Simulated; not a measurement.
# Ag4Mo2O8Pt, PBE: a self-consistent calculation at fixed positions

Program: an electronic-structure code (development build), plane waves with its own PAW datasets. The cell is a crystal's, with a point defect. It was generated, and needn't be a real material.

## Input

Lengths are in Å, energies in eV and positions fractional. Keys for the starting density, mixing and convergence are left out.

```yaml
crystal:
  lattice:
    - [0.024445, 5.060284, 4.882342]
    - [4.817308, 0.078665, 4.828121]
    - [4.841455, 5.03021, 0.054519]
  atoms:
    - { symbol: Ag, position: [0.490833, 0.47731, 0.507052] }
    - { symbol: Ag, position: [0.021536, 0.491193, 0.492634] }
    - { symbol: Ag, position: [0.514293, 0.460611, 0.002767] }
    - { symbol: Ag, position: [0.491059, 0.023832, 0.517553] }
    - { symbol: Mo, position: [0.114291, 0.11457, 0.15333] }
    - { symbol: Mo, position: [0.879253, 0.873216, 0.853161] }
    - { symbol: O, position: [0.250504, 0.205191, 0.228977] }
    - { symbol: O, position: [0.184432, 0.763168, 0.768155] }
    - { symbol: O, position: [0.229017, 0.249127, 0.786404] }
    - { symbol: O, position: [0.767899, 0.21373, 0.751865] }
    - { symbol: O, position: [0.805674, 0.232916, 0.220359] }
    - { symbol: O, position: [0.762923, 0.767753, 0.767013] }
    - { symbol: O, position: [0.247553, 0.795143, 0.226727] }
    - { symbol: O, position: [0.752279, 0.787908, 0.191172] }
    - { symbol: Pt, position: [0.884335, 0.916721, 0.206033] }
kpoints:
  mp_grid: { grid: [3, 3, 3], shift: [0.0, 0.5, 0.5] }
magnetization:
  spin_polarized: false
scf:
  occupations: { method: fermi_dirac }
  lower_state_search: "off"
hamiltonian:
  pseudopotentials: { kind: paw }
  xc: pbe
basis:
  ecutwfc: 420
```

## Result

- Free energy: -57325.2255 eV per cell, -3821.6817 eV per atom (its zero depends on the PAW datasets)
- Energy extrapolated to zero smearing: -57325.2039 eV per cell
- Valence electrons: 170
- k-points at the start of the run: 14
- Spin: not polarised

Electrons near each atom are the smooth valence density's integral over a sphere (radii in Å: Ag 1.40, Mo 1.40, O 0.95, Pt 1.40). The spheres may overlap, only waves up to 11 Å⁻¹ are summed, and the values aren't ionic charges.

| Atom | Electrons |
|---|---|
| Ag 1 | 17.78 |
| Ag 2 | 17.89 |
| Ag 3 | 17.76 |
| Ag 4 | 17.97 |
| Mo 5 | 14.22 |
| Mo 6 | 14.08 |
| O 7 | 5.70 |
| O 8 | 5.70 |
| O 9 | 5.52 |
| O 10 | 5.59 |
| O 11 | 5.80 |
| O 12 | 5.69 |
| O 13 | 5.67 |
| O 14 | 6.05 |
| Pt 15 | 18.39 |

Long-wave Fourier components of the smooth valence density, as its integral over the cell times exp(-iG·r), in electrons:

| h k l | d, Å | Re | Im |
|---|---|---|---|
| 1 1 1 | 5.696 | 23.5 | -5.93 |
| 1 0 0 | 5.659 | 0.92 | 7.93 |
| 0 0 1 | 5.614 | -8.60 | -13.0 |
| 0 1 0 | 5.577 | 4.25 | -1.67 |
| 1 0 1 | 5.005 | 9.74 | -3.23 |
| 1 1 0 | 4.827 | 5.54 | 22.2 |
| 0 1 1 | 4.817 | 9.17 | -8.15 |
| 2 1 1 | 3.513 | -9.92 | 9.67 |
| 1 1 2 | 3.488 | -15.2 | -5.27 |
| 1 -1 0 | 3.454 | 29.8 | -3.38 |
| 0 1 -1 | 3.437 | 15.5 | 15.2 |
| 1 0 -1 | 3.410 | 13.4 | 17.0 |
| 1 2 1 | 3.409 | -8.43 | -1.02 |
| 2 1 2 | 3.024 | -27.2 | -11.7 |

This state isn't known to be the ground state.
